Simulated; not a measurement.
# Dy4Pb2Pd4, PBE: a self-consistent calculation at fixed positions

Program: an electronic-structure code (development build), plane waves with its own PAW datasets. The cell is strained, with displaced atoms. It was generated, and needn't be a real material.

## Input

Lengths are in Å, energies in eV and positions fractional. Keys for the starting density, mixing and convergence are left out.

```yaml
crystal:
  lattice:
    - [7.732003, -0.058747, 0.011354]
    - [-0.058747, 7.54741, -0.014292]
    - [0.005357, -0.006744, 3.692239]
  atoms:
    - { symbol: Dy, position: [0.19094, 0.666396, 0.530442] }
    - { symbol: Dy, position: [0.285486, 0.160889, 0.531943] }
    - { symbol: Dy, position: [0.846992, 0.353988, 0.513178] }
    - { symbol: Dy, position: [0.673001, 0.849684, 0.471899] }
    - { symbol: Pb, position: [0.960633, 0.039416, 0.948106] }
    - { symbol: Pb, position: [0.491183, 0.463785, 0.06613] }
    - { symbol: Pd, position: [0.385704, 0.878921, 0.008626] }
    - { symbol: Pd, position: [0.08714, 0.352594, 0.996088] }
    - { symbol: Pd, position: [0.662164, 0.157905, 0.109512] }
    - { symbol: Pd, position: [0.867214, 0.636741, 0.076477] }
kpoints:
  mp_grid: { grid: [3, 3, 5], shift: [0.5, 0.0, 0.0] }
magnetization:
  spin_polarized: false
scf:
  occupations: { method: fermi_dirac }
  lower_state_search: "off"
hamiltonian:
  pseudopotentials: { kind: paw }
  xc: pbe
basis:
  ecutwfc: 420
```

## Result

- Free energy: -94116.3850 eV per cell, -9411.6385 eV per atom (its zero depends on the PAW datasets)
- Energy extrapolated to zero smearing: -94114.8598 eV per cell
- Valence electrons: 180
- k-points at the start of the run: 23
- Spin: not polarised

Electrons near each atom are the smooth valence density's integral over a sphere (radii in Å: Dy 1.40, Pb 1.40, Pd 1.40). The spheres may overlap, only waves up to 11 Å⁻¹ are summed, and the values aren't ionic charges.

| Atom | Electrons |
|---|---|
| Dy 1 | 17.93 |
| Dy 2 | 18.01 |
| Dy 3 | 18.29 |
| Dy 4 | 18.04 |
| Pb 5 | 12.33 |
| Pb 6 | 12.12 |
| Pd 7 | 17.36 |
| Pd 8 | 17.65 |
| Pd 9 | 17.57 |
| Pd 10 | 17.41 |

Long-wave Fourier components of the smooth valence density, as its integral over the cell times exp(-iG·r), in electrons:

| h k l | d, Å | Re | Im |
|---|---|---|---|
| 1 0 0 | 7.731 | 8.38 | 5.63 |
| 0 1 0 | 7.547 | 0.38 | -8.43 |
| 1 -1 0 | 5.442 | -24.0 | 9.64 |
| 1 1 0 | 5.359 | -19.8 | -9.80 |
| 2 0 0 | 3.866 | -19.6 | 6.47 |
| 0 2 0 | 3.773 | -16.2 | 2.58 |
| 0 0 1 | 3.692 | 9.17 | -11.6 |
| 2 -1 0 | 3.462 | -5.56 | 1.88 |
| 2 1 0 | 3.419 | -12.1 | -6.43 |
| 1 -2 0 | 3.412 | 6.75 | 11.7 |
| 1 2 0 | 3.371 | -14.0 | -6.57 |
| 1 0 1 | 3.336 | 16.6 | 14.8 |
| 1 0 -1 | 3.328 | -16.0 | -3.43 |
| 0 1 -1 | 3.321 | -1.42 | -7.67 |

This state isn't known to be the ground state.
